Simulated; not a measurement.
# Se2Rh2, PBE with spin-orbit coupling: a self-consistent calculation at fixed positions

Program: an electronic-structure code (development build), plane waves with its own PAW datasets. The cell is strained, with displaced atoms. It was generated, and needn't be a real material.

## Input

Lengths are in Å, energies in eV and positions fractional. Keys for the starting density, mixing and convergence are left out.

```yaml
crystal:
  lattice:
    - [1.767425, 3.027102, 0.02366]
    - [-1.777102, 3.032689, 0.02882]
    - [-0.007817, 0.045906, 5.397207]
  atoms:
    - { symbol: Se, position: [0.325422, 0.354576, 0.238319] }
    - { symbol: Se, position: [0.688749, 0.680775, 0.777501] }
    - { symbol: Rh, position: [0.956134, 0.045209, 0.967038], spin: 1, spin_axis: [-0.00145, 0.00851, 0.99996] }
    - { symbol: Rh, position: [0.978232, 0.971928, 0.500819], spin: 1, spin_axis: [-0.00145, 0.00851, 0.99996] }
kpoints:
  mp_grid: { grid: [6, 6, 4], shift: [0.0, 0.5, 0.0] }
magnetization:
  noncollinear: true
  spin_orbit: true
scf:
  occupations: { method: fermi_dirac }
hamiltonian:
  pseudopotentials: { kind: paw_fr }
  xc: pbe
basis:
  ecutwfc: 420
```

## Result

- Free energy: -23746.6172 eV per cell, -5936.6543 eV per atom (its zero depends on the PAW datasets)
- Energy extrapolated to zero smearing: -23746.5774 eV per cell
- Valence electrons: 66
- k-points at the start of the run: 144
- Spin: spinor wavefunctions, with every site's spin moment under 0.01 μB

Electrons near each atom are the smooth valence density's integral over a sphere (radii in Å: Se 1.40, Rh 1.40). The spheres may overlap, only waves up to 11 Å⁻¹ are summed, and the values aren't ionic charges.

| Atom | Electrons |
|---|---|
| Se 1 | 15.51 |
| Se 2 | 16.01 |
| Rh 3 | 17.15 |
| Rh 4 | 16.73 |

Long-wave Fourier components of the smooth valence density, as its integral over the cell times exp(-iG·r), in electrons:

| h k l | d, Å | Re | Im |
|---|---|---|---|
| 0 0 1 | 5.397 | 3.07 | 2.90 |
| 0 1 0 | 3.064 | 9.90 | 0.12 |
| 1 0 0 | 3.055 | 12.1 | 4.87 |
| 1 1 0 | 3.030 | 9.02 | 5.19 |
| 0 0 2 | 2.698 | -0.70 | 5.82 |
| 0 1 1 | 2.677 | -17.9 | 0.52 |
| 1 0 1 | 2.666 | -20.0 | 5.04 |
| 1 1 1 | 2.661 | 15.0 | -4.08 |
| 1 0 -1 | 2.652 | 17.0 | -0.63 |
| 0 1 -1 | 2.652 | 14.6 | -7.29 |
| 1 1 -1 | 2.623 | -17.2 | -3.19 |
| 0 1 2 | 2.036 | 18.2 | 1.07 |
| 1 1 2 | 2.032 | 24.3 | 1.85 |
| 1 0 2 | 2.029 | 14.8 | 4.84 |

This state isn't known to be the ground state.
